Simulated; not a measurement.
# SnHfPt, PBE: a self-consistent calculation at fixed positions

Program: an electronic-structure code (development build), plane waves with its own PAW datasets. The cell is a known structure type with other elements put in, then strained and with its atoms displaced. It was generated, and needn't be a real material.

## Input

Lengths are in Å, energies in eV and positions fractional. Keys for the starting density, mixing and convergence are left out.

```yaml
crystal:
  lattice:
    - [-0.043747, 3.017983, 3.073474]
    - [3.01991, -0.056626, 3.086353]
    - [3.071364, 3.082316, -0.10808]
  atoms:
    - { symbol: Sn, position: [0.511465, 0.536118, 0.56358] }
    - { symbol: Hf, position: [0.98267, 0.922833, 0.03274] }
    - { symbol: Pt, position: [0.284509, 0.188328, 0.265998] }
kpoints:
  mp_grid: { grid: [5, 5, 5], shift: [0.0, 0.5, 0.0] }
magnetization:
  spin_polarized: false
scf:
  occupations: { method: fermi_dirac }
  lower_state_search: "off"
hamiltonian:
  pseudopotentials: { kind: paw }
  xc: pbe
basis:
  ecutwfc: 420
```

## Result

- Free energy: -34269.3420 eV per cell, -11423.1140 eV per atom (its zero depends on the PAW datasets)
- Energy extrapolated to zero smearing: -34269.3397 eV per cell
- Valence electrons: 58
- k-points at the start of the run: 63
- Spin: not polarised

Electrons near each atom are the smooth valence density's integral over a sphere (radii in Å: Sn 1.40, Hf 1.40, Pt 1.40). The spheres may overlap, only waves up to 11 Å⁻¹ are summed, and the values aren't ionic charges.

| Atom | Electrons |
|---|---|
| Sn 1 | 12.77 |
| Hf 2 | 24.28 |
| Pt 3 | 17.54 |

Long-wave Fourier components of the smooth valence density, as the integral over the cell of the density times exp(-iG·r), in electrons:

| h k l | d, Å | Re | Im |
|---|---|---|---|
| 0 0 1 | 3.656 | 9.05 | -13.0 |
| 0 1 0 | 3.577 | 12.7 | -0.51 |
| 1 0 0 | 3.558 | 7.08 | -9.44 |
| 1 1 1 | 3.492 | 9.71 | 25.4 |
| 1 1 0 | 3.131 | 11.7 | 5.61 |
| 1 0 1 | 3.077 | 14.5 | -2.01 |
| 0 1 1 | 3.066 | 13.1 | -3.15 |
| 0 1 -1 | 2.239 | 23.2 | 13.3 |
| 1 0 -1 | 2.225 | 26.0 | 5.22 |
| 1 1 2 | 2.174 | 23.0 | -2.96 |
| 1 -1 0 | 2.170 | 23.9 | -8.09 |
| 1 2 1 | 2.158 | 18.3 | 8.71 |
| 2 1 1 | 2.153 | 22.7 | 1.22 |
| 1 1 -1 | 1.919 | 4.75 | 2.18 |

This state isn't known to be the ground state.
